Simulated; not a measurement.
# H2BaGa2, a composed functional: a self-consistent calculation at fixed positions

Program: an electronic-structure code (development build), plane waves with its own PAW datasets. The cell is strained, with displaced atoms. It was generated, and needn't be a real material.

## Input

Lengths are in Å, energies in eV and positions fractional. Keys for the starting density, mixing and convergence are left out.

```yaml
crystal:
  lattice:
    - [2.255746, 3.972787, 0.15778]
    - [-2.194097, 3.937194, 0.049496]
    - [0.117144, 0.129462, 5.044652]
  atoms:
    - { symbol: H, position: [0.332105, 0.341433, 0.121482] }
    - { symbol: H, position: [0.673851, 0.6637, 0.862443] }
    - { symbol: Ba, position: [0.983734, 0.009488, 0.995868] }
    - { symbol: Ga, position: [0.320746, 0.338723, 0.475859] }
    - { symbol: Ga, position: [0.687986, 0.644613, 0.529601] }
kpoints:
  mp_grid: { grid: [5, 5, 4], shift: [0.5, 0.5, 0.0] }
magnetization:
  spin_polarized: false
scf:
  occupations: { method: fermi_dirac, width: 0.01 }
  lower_state_search: "off"
hamiltonian:
  pseudopotentials: { kind: paw }
  xc: { exchange: rpw86, correlation: none }
basis:
  ecutwfc: 420
```

## Result

- Free energy: -13500.1969 eV per cell, -2700.0394 eV per atom (its zero depends on the PAW datasets)
- Energy extrapolated to zero smearing: -13500.1967 eV per cell
- Valence electrons: 38
- k-points at the start of the run: 51
- Spin: not polarised

Electrons near each atom are the smooth valence density's integral over a sphere (radii in Å: H 0.66, Ba 1.40, Ga 1.40). The spheres may overlap, only waves up to 11 Å⁻¹ are summed, and the values aren't ionic charges.

| Atom | Electrons |
|---|---|
| H 1 | 0.71 |
| H 2 | 0.72 |
| Ba 3 | 7.36 |
| Ga 4 | 12.13 |
| Ga 5 | 12.20 |

Long-wave Fourier components of the smooth valence density, as its integral over the cell times exp(-iG·r), in electrons:

| h k l | d, Å | Re | Im |
|---|---|---|---|
| 0 0 1 | 5.035 | -14.5 | 0.60 |
| 1 1 0 | 3.951 | -6.51 | -0.02 |
| 1 0 0 | 3.898 | -4.23 | 0.76 |
| 0 1 0 | 3.852 | -7.72 | -0.90 |
| 1 1 1 | 3.189 | 16.6 | 0.38 |
| 1 0 1 | 3.187 | 6.88 | 0.22 |
| 0 1 -1 | 3.083 | 16.9 | 0.57 |
| 0 1 1 | 3.036 | 9.82 | 0.10 |
| 1 1 -1 | 3.034 | 8.72 | 0.47 |
| 1 0 -1 | 2.988 | 13.8 | 0.10 |
| 0 0 2 | 2.518 | 17.8 | -0.42 |
| 2 1 0 | 2.280 | 18.0 | 0.14 |
| 1 2 0 | 2.252 | 17.8 | 1.08 |
| 1 -1 0 | 2.223 | 17.2 | -0.92 |

This state isn't known to be the ground state.
